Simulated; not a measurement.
# Cs2I6Al2, r2SCAN: a self-consistent calculation at fixed positions

Program: an electronic-structure code (development build), plane waves with its own PAW datasets. The cell is a known structure type with other elements put in, then strained and with its atoms displaced. It was generated, and needn't be a real material.

## Input

Lengths are in Å, energies in eV and positions fractional. Keys for the starting density, mixing and convergence are left out.

```yaml
crystal:
  lattice:
    - [8.127393, -0.00036, -0.01766]
    - [-4.064008, 7.097372, -0.043545]
    - [-0.015003, -0.05138, 6.941808]
  atoms:
    - { symbol: Cs, position: [0.35591, 0.659465, 0.722375] }
    - { symbol: Cs, position: [0.699696, 0.348258, 0.281101] }
    - { symbol: I, position: [0.160228, 0.828757, 0.254319] }
    - { symbol: I, position: [0.337724, 0.171126, 0.761342] }
    - { symbol: I, position: [0.196679, 0.376332, 0.2764] }
    - { symbol: I, position: [0.80792, 0.131756, 0.769073] }
    - { symbol: I, position: [0.640328, 0.822376, 0.280146] }
    - { symbol: I, position: [0.844537, 0.696946, 0.733899] }
    - { symbol: Al, position: [0.999652, 0.008546, 0.017721] }
    - { symbol: Al, position: [0.019611, 0.002423, 0.446557] }
kpoints:
  mp_grid: { grid: [3, 3, 3], shift: [0.5, 0.5, 0.5] }
magnetization:
  spin_polarized: false
scf:
  occupations: { method: fermi_dirac, width: 0.099 }
  lower_state_search: "off"
hamiltonian:
  pseudopotentials: { kind: paw }
  xc: r2scan
basis:
  ecutwfc: 500
```

## Result

- Free energy: -57629.7776 eV per cell, -5762.9778 eV per atom (its zero depends on the PAW datasets)
- Energy extrapolated to zero smearing: -57629.7346 eV per cell
- Valence electrons: 126
- k-points at the start of the run: 14
- Spin: not polarised

Electrons near each atom are the smooth valence density's integral over a sphere (radii in Å: Cs 1.40, I 1.40, Al 1.40). The spheres may overlap, only waves up to 11 Å⁻¹ are summed, and the values aren't ionic charges.

| Atom | Electrons |
|---|---|
| Cs 1 | 6.68 |
| Cs 2 | 6.67 |
| I 3 | 15.15 |
| I 4 | 15.10 |
| I 5 | 15.09 |
| I 6 | 15.13 |
| I 7 | 15.10 |
| I 8 | 15.13 |
| Al 9 | 1.77 |
| Al 10 | 1.79 |

Long-wave Fourier components of the smooth valence density, as its integral over the cell times exp(-iG·r), in electrons:

| h k l | d, Å | Re | Im |
|---|---|---|---|
| 0 1 0 | 7.097 | 12.1 | 6.19 |
| 1 -1 0 | 7.053 | 13.1 | 3.55 |
| 1 0 0 | 7.053 | 7.16 | -0.64 |
| 0 0 1 | 6.941 | -6.89 | -0.43 |
| 0 1 -1 | 4.999 | -11.0 | -12.6 |
| 1 0 -1 | 4.975 | 17.8 | 0.24 |
| 1 -1 1 | 4.956 | 11.6 | 2.88 |
| 1 -1 -1 | 4.939 | -15.3 | -7.22 |
| 0 1 1 | 4.926 | 18.3 | 3.55 |
| 1 0 1 | 4.920 | -15.7 | -0.34 |
| 1 -2 0 | 4.089 | -11.9 | -4.96 |
| 1 1 0 | 4.088 | -12.7 | 10.0 |
| 2 -1 0 | 4.064 | -13.7 | -8.78 |
| 0 2 0 | 3.548 | -30.9 | 2.08 |

This state isn't known to be the ground state.
